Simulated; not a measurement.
# MnNiSbIn2Pt2, r2SCAN: a self-consistent calculation at fixed positions

Program: an electronic-structure code (development build), plane waves with its own PAW datasets. The cell is a stack of two films. It was generated, and needn't be a real material.

## Input

Lengths are in Å, energies in eV and positions fractional. Keys for the starting density, mixing and convergence are left out.

```yaml
crystal:
  lattice:
    - [4.116732, 0.003701, -0.00247]
    - [2.061571, 3.566257, -0.001832]
    - [-0.006312, -0.001761, 10.534299]
  atoms:
    - { symbol: Mn, position: [0.320988, 0.075254, 0.174948] }
    - { symbol: Ni, position: [0.59968, 0.437884, 0.251449] }
    - { symbol: Sb, position: [0.941616, 0.796146, 0.08187] }
    - { symbol: In, position: [0.103344, 0.507081, 0.496297] }
    - { symbol: In, position: [0.426907, 0.90008, 0.797015] }
    - { symbol: Pt, position: [0.785294, 0.15134, 0.607541] }
    - { symbol: Pt, position: [0.051944, 0.571424, 0.889237] }
kpoints:
  mp_grid: { grid: [5, 5, 2], shift: [0.0, 0.5, 0.0] }
magnetization:
  spin_polarized: false
scf:
  occupations: { method: gaussian, width: 0.083 }
  lower_state_search: "off"
hamiltonian:
  pseudopotentials: { kind: paw }
  xc: r2scan
basis:
  ecutwfc: 500
```

## Result

- Free energy: -52541.2069 eV per cell, -7505.8867 eV per atom (its zero depends on the PAW datasets)
- Energy extrapolated to zero smearing: -52541.1945 eV per cell
- Valence electrons: 110
- k-points at the start of the run: 26
- Spin: not polarised

Electrons near each atom are the smooth valence density's integral over a sphere (radii in Å: Mn 1.40, Ni 1.38, Sb 1.40, In 1.40, Pt 1.40). The spheres may overlap, only waves up to 11 Å⁻¹ are summed, and the values aren't ionic charges.

| Atom | Electrons |
|---|---|
| Mn 1 | 14.60 |
| Ni 2 | 17.37 |
| Sb 3 | 13.67 |
| In 4 | 11.43 |
| In 5 | 11.63 |
| Pt 6 | 16.96 |
| Pt 7 | 17.46 |

Long-wave Fourier components of the smooth valence density, as its integral over the cell times exp(-iG·r), in electrons:

| h k l | d, Å | Re | Im |
|---|---|---|---|
| 0 0 1 | 10.534 | 9.85 | -4.13 |
| 0 0 2 | 5.267 | -9.80 | -14.4 |
| 1 1 0 | 3.568 | -3.60 | 11.2 |
| 0 1 0 | 3.564 | -6.04 | -0.37 |
| 1 0 0 | 3.562 | 6.35 | 1.14 |
| 0 0 3 | 3.511 | -26.5 | 22.3 |
| 1 1 -1 | 3.381 | -9.06 | 8.56 |
| 1 1 1 | 3.378 | -20.6 | -7.07 |
| 0 1 -1 | 3.377 | 10.7 | 11.5 |
| 0 1 1 | 3.376 | -3.82 | 25.7 |
| 1 0 -1 | 3.375 | 4.04 | -23.0 |
| 1 0 1 | 3.374 | 3.40 | 3.42 |
| 1 1 -2 | 2.956 | -13.2 | 35.7 |
| 0 1 -2 | 2.952 | 7.73 | 30.2 |

This state isn't known to be the ground state.
